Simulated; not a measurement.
# MnO2Ag2, a composed functional: a self-consistent calculation at fixed positions

Program: an electronic-structure code (development build), plane waves with its own PAW datasets. The cell is a known structure type with other elements put in, at an estimated volume. It was generated, and needn't be a real material.

## Input

Lengths are in Å, energies in eV and positions fractional. Keys for the starting density, mixing and convergence are left out.

```yaml
crystal:
  lattice:
    - [0.0, 3.036712, 0.0]
    - [4.59866, 0.0, 0.0]
    - [2.29933, 1.518356, -4.996022]
  atoms:
    - { symbol: Mn, position: [0.0, 0.0, 0.0], spin: 4.5 }
    - { symbol: O, position: [0.3627, 0.8627, 0.2746] }
    - { symbol: O, position: [0.6373, 0.1373, 0.7254] }
    - { symbol: Ag, position: [0.35758, 0.35758, 0.28484] }
    - { symbol: Ag, position: [0.64242, 0.64242, 0.71516] }
kpoints:
  mp_grid: { grid: [6, 4, 4], shift: [0, 0, 0] }
magnetization:
  spin_polarized: true
scf:
  occupations: { method: cold, width: 0.2256 }
hamiltonian:
  pseudopotentials: { kind: paw }
  xc: { exchange: pbe, correlation: pbe, exx: { coeff: 0.057 } }
basis:
  ecutwfc: 420
```

## Result

- Free energy: -20213.7919 eV per cell, -4042.7584 eV per atom (its zero depends on the PAW datasets)
- Energy extrapolated to zero smearing: -20213.7909 eV per cell
- Valence electrons: 65
- k-points at the start of the run: 34
- Spin: collinear
- Total spin moment of the cell: about 3.6 μB

Electrons near each atom are the smooth valence density's integral over a sphere (radii in Å: Mn 1.40, O 0.95, Ag 1.40). The spheres may overlap, only waves up to 11 Å⁻¹ are summed, and the values aren't ionic charges. The spin moments are the program's own, from other spheres that don't overlap.

| Atom | Electrons | Spin moment, μB |
|---|---|---|
| Mn 1 | 14.43 | 3.27 |
| O 2 | 5.59 | -0.03 |
| O 3 | 5.59 | -0.03 |
| Ag 4 | 17.97 | 0.00 |
| Ag 5 | 17.97 | 0.00 |

Long-wave Fourier components of the smooth valence density, as its integral over the cell times exp(-iG·r), in electrons:

| h k l | d, Å | Re | Im |
|---|---|---|---|
| 0 0 1 | 4.996 | 4.12 | 0.00 |
| 0 1 0 | 4.178 | -0.29 | 0.00 |
| 0 1 1 | 4.178 | -0.29 | 0.00 |
| 1 0 0 | 2.905 | -11.0 | 0.00 |
| 1 0 1 | 2.905 | -11.0 | 0.00 |
| 0 1 2 | 2.697 | 23.4 | 0.00 |
| 0 1 -1 | 2.697 | 23.4 | 0.00 |
| 1 1 1 | 2.534 | 23.4 | 0.00 |
| 1 -1 0 | 2.534 | 23.4 | 0.00 |
| 0 0 2 | 2.498 | -17.9 | 0.00 |
| 0 2 1 | 2.299 | 35.7 | 0.00 |
| 1 1 0 | 2.260 | 5.25 | 0.00 |
| 1 1 2 | 2.260 | 5.25 | 0.00 |
| 1 -1 1 | 2.260 | 5.25 | 0.00 |

This state isn't known to be the ground state.
